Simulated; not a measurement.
# CrF6Mg, PBE +U with spin-orbit coupling: a self-consistent calculation at fixed positions

Program: an electronic-structure code (development build), plane waves with its own PAW datasets. The cell is strained, with displaced atoms. It was generated, and needn't be a real material.

## Input

Lengths are in Å, energies in eV and positions fractional. Keys for the starting density, mixing and convergence are left out.

```yaml
crystal:
  lattice:
    - [5.058193, -0.049862, 0.131443]
    - [-2.572279, 4.431933, -0.14636]
    - [0.1419, -3.018125, 4.52722]
  atoms:
    - { symbol: Cr, position: [0.997794, 0.011584, 0.035363], spin: 3, spin_axis: [0.02607, -0.55451, 0.83177] }
    - { symbol: F, position: [0.223936, 0.920387, 0.798387] }
    - { symbol: F, position: [0.8394, 0.062073, 0.747841] }
    - { symbol: F, position: [0.680383, 0.526527, 0.775941] }
    - { symbol: F, position: [0.72582, 0.109571, 0.233399] }
    - { symbol: F, position: [0.127294, 0.91548, 0.315677] }
    - { symbol: F, position: [0.354869, 0.492054, 0.230304] }
    - { symbol: Mg, position: [0.498985, 0.034188, 0.495865] }
kpoints:
  mp_grid: { grid: [4, 5, 4], shift: [0.0, 0.0, 0.5] }
magnetization:
  noncollinear: true
  spin_orbit: true
scf:
  occupations: { method: fermi_dirac }
hamiltonian:
  pseudopotentials: { kind: paw_fr }
  xc: pbe
  hubbard:
    projectors: all-electron-ortho-atomic
    sites: [{ species: Cr, l: d, u_eff: 3.89 }]
basis:
  ecutwfc: 420
```

## Result

- Free energy: -10154.1141 eV per cell, -1269.2643 eV per atom (its zero depends on the PAW datasets)
- Energy extrapolated to zero smearing: -10154.1127 eV per cell
- Valence electrons: 66
- k-points at the start of the run: 80
- Spin: spinor wavefunctions
- Total spin moment of the cell: about (-1.7, -0.3, 1.0) μB

Electrons near each atom are the smooth valence density's integral over a sphere (radii in Å: Cr 1.40, F 0.96, Mg 1.40). The spheres may overlap, only waves up to 11 Å⁻¹ are summed, and the values aren't ionic charges. The spin moments are the program's own, under a smooth weight round each atom that overlaps its neighbours', so an atom can show some of a neighbour's spin and they needn't add up to the total.

| Atom | Electrons | Spin moment (x, y, z), μB |
|---|---|---|
| Cr 1 | 14.84 | -1.59, -0.30, 0.89 |
| F 2 | 6.76 | -0.16, -0.03, 0.09 |
| F 3 | 6.69 | -0.07, -0.01, 0.04 |
| F 4 | 6.79 | -0.12, -0.02, 0.07 |
| F 5 | 6.77 | -0.11, -0.02, 0.06 |
| F 6 | 6.74 | -0.07, -0.01, 0.04 |
| F 7 | 6.73 | -0.10, -0.02, 0.06 |
| Mg 8 | 10.27 | 0.00, 0.00, 0.00 |

Eigenvalues of the Hubbard occupation matrices (spin and orbital together):

- Cr 1 3d: 0.12 0.13 0.18 0.25 0.29 0.30 0.33 0.36 0.97 0.97

Long-wave Fourier components of the smooth valence density, as its integral over the cell times exp(-iG·r), in electrons:

| h k l | d, Å | Re | Im |
|---|---|---|---|
| 0 0 1 | 4.467 | 4.35 | -2.38 |
| 0 1 -1 | 4.229 | 3.79 | 1.46 |
| 1 0 0 | 4.168 | 4.09 | 1.65 |
| 1 -1 0 | 4.120 | 6.34 | -2.83 |
| 1 -1 1 | 3.798 | 24.3 | 3.09 |
| 0 1 0 | 3.622 | 26.0 | -1.83 |
| 1 0 -1 | 3.605 | 22.4 | 0.66 |
| 0 1 -2 | 2.713 | 13.2 | -2.53 |
| 1 0 1 | 2.688 | 6.44 | 1.17 |
| 1 -1 -1 | 2.593 | 7.54 | 2.91 |
| 1 -2 1 | 2.559 | -0.96 | 5.15 |
| 2 -1 0 | 2.526 | 4.09 | -2.47 |
| 1 1 -1 | 2.519 | 1.59 | 0.72 |
| 1 -1 2 | 2.357 | 7.43 | -4.44 |

This state isn't known to be the ground state.
